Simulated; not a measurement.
# Ba2Gd2Cu2Se6, r2SCAN: a self-consistent calculation at fixed positions

Program: an electronic-structure code (development build), plane waves with its own PAW datasets. The cell is a slab in vacuum. It was generated, and needn't be a real material.

## Input

Lengths are in Å, energies in eV and positions fractional. Keys for the starting density, mixing and convergence are left out.

```yaml
crystal:
  lattice:
    - [10.446107, 0.0, 0.0]
    - [0.271543, -6.994784, 0.0]
    - [0.0, 0.0, 20.272163]
  atoms:
    - { symbol: Ba, position: [0.751667, 0.576673, 0.52399836] }
    - { symbol: Ba, position: [0.23907, 0.517853, 0.41929418] }
    - { symbol: Gd, position: [0.994459, 0.15255, 0.57040098], spin: 7.0 }
    - { symbol: Gd, position: [0.481509, 0.168503, 0.57372991], spin: 7.0 }
    - { symbol: Cu, position: [0.763609, 0.096791, 0.45636057], spin: 1.0 }
    - { symbol: Cu, position: [0.256915, 0.031871, 0.4796544], spin: 1.0 }
    - { symbol: Se, position: [0.932987, 0.309489, 0.4351572] }
    - { symbol: Se, position: [0.425486, 0.843219, 0.4960581] }
    - { symbol: Se, position: [0.066314, 0.789121, 0.50412406] }
    - { symbol: Se, position: [0.563389, 0.305746, 0.44608754] }
    - { symbol: Se, position: [0.774727, 0.04834, 0.58070582] }
    - { symbol: Se, position: [0.258048, 0.273813, 0.54899328] }
kpoints:
  mp_grid: { grid: [2, 3, 1], shift: [0.5, 0.0, 0.0] }
magnetization:
  spin_polarized: true
scf:
  occupations: { method: fermi_dirac }
hamiltonian:
  pseudopotentials: { kind: paw }
  xc: r2scan
efield:
  axis: 3
  dipole_correction: true
  amplitude: 0.087
basis:
  ecutwfc: 500
```

## Result

- Free energy: -76763.8976 eV per cell, -6396.9915 eV per atom (its zero depends on the PAW datasets)
- Energy extrapolated to zero smearing: -76763.8927 eV per cell
- Valence electrons: 190
- k-points at the start of the run: 3
- Spin: collinear
- Total spin moment of the cell: about 14.0 μB

Electrons near each atom are the smooth valence density's integral over a sphere (radii in Å: Ba 1.40, Gd 1.40, Cu 1.40, Se 1.40). The spheres may overlap, only waves up to 11 Å⁻¹ are summed, and the values aren't ionic charges. The spin moments are the program's own, from other spheres that don't overlap.

| Atom | Electrons | Spin moment, μB |
|---|---|---|
| Ba 1 | 7.32 | 0.00 |
| Ba 2 | 7.31 | -0.01 |
| Gd 3 | 15.74 | 6.92 |
| Gd 4 | 15.77 | 6.93 |
| Cu 5 | 18.34 | -0.02 |
| Cu 6 | 18.77 | -0.02 |
| Se 7 | 15.02 | -0.03 |
| Se 8 | 15.16 | -0.03 |
| Se 9 | 14.98 | -0.04 |
| Se 10 | 15.03 | -0.04 |
| Se 11 | 15.24 | -0.03 |
| Se 12 | 15.41 | -0.02 |

Long-wave Fourier components of the smooth valence density, as its integral over the cell times exp(-iG·r), in electrons:

| h k l | d, Å | Re | Im |
|---|---|---|---|
| 0 0 1 | 20.272 | -177 | 5.52 |
| 1 0 0 | 10.438 | 3.42 | -2.34 |
| 0 0 2 | 10.136 | 142 | -8.21 |
| 1 0 1 | 9.280 | -2.95 | 3.88 |
| 1 0 -1 | 9.280 | -2.58 | 3.96 |
| 1 0 2 | 7.272 | -0.28 | -8.52 |
| 1 0 -2 | 7.272 | 2.33 | -7.95 |
| 0 1 0 | 6.995 | 48.0 | -56.0 |
| 0 0 3 | 6.757 | -95.3 | 6.44 |
| 0 1 1 | 6.612 | -41.2 | 63.0 |
| 0 1 -1 | 6.612 | -49.7 | 36.0 |
| 1 1 0 | 5.918 | 14.4 | 6.60 |
| 0 1 2 | 5.757 | 31.9 | -53.4 |
| 0 1 -2 | 5.757 | 45.0 | -9.80 |

This state isn't known to be the ground state.
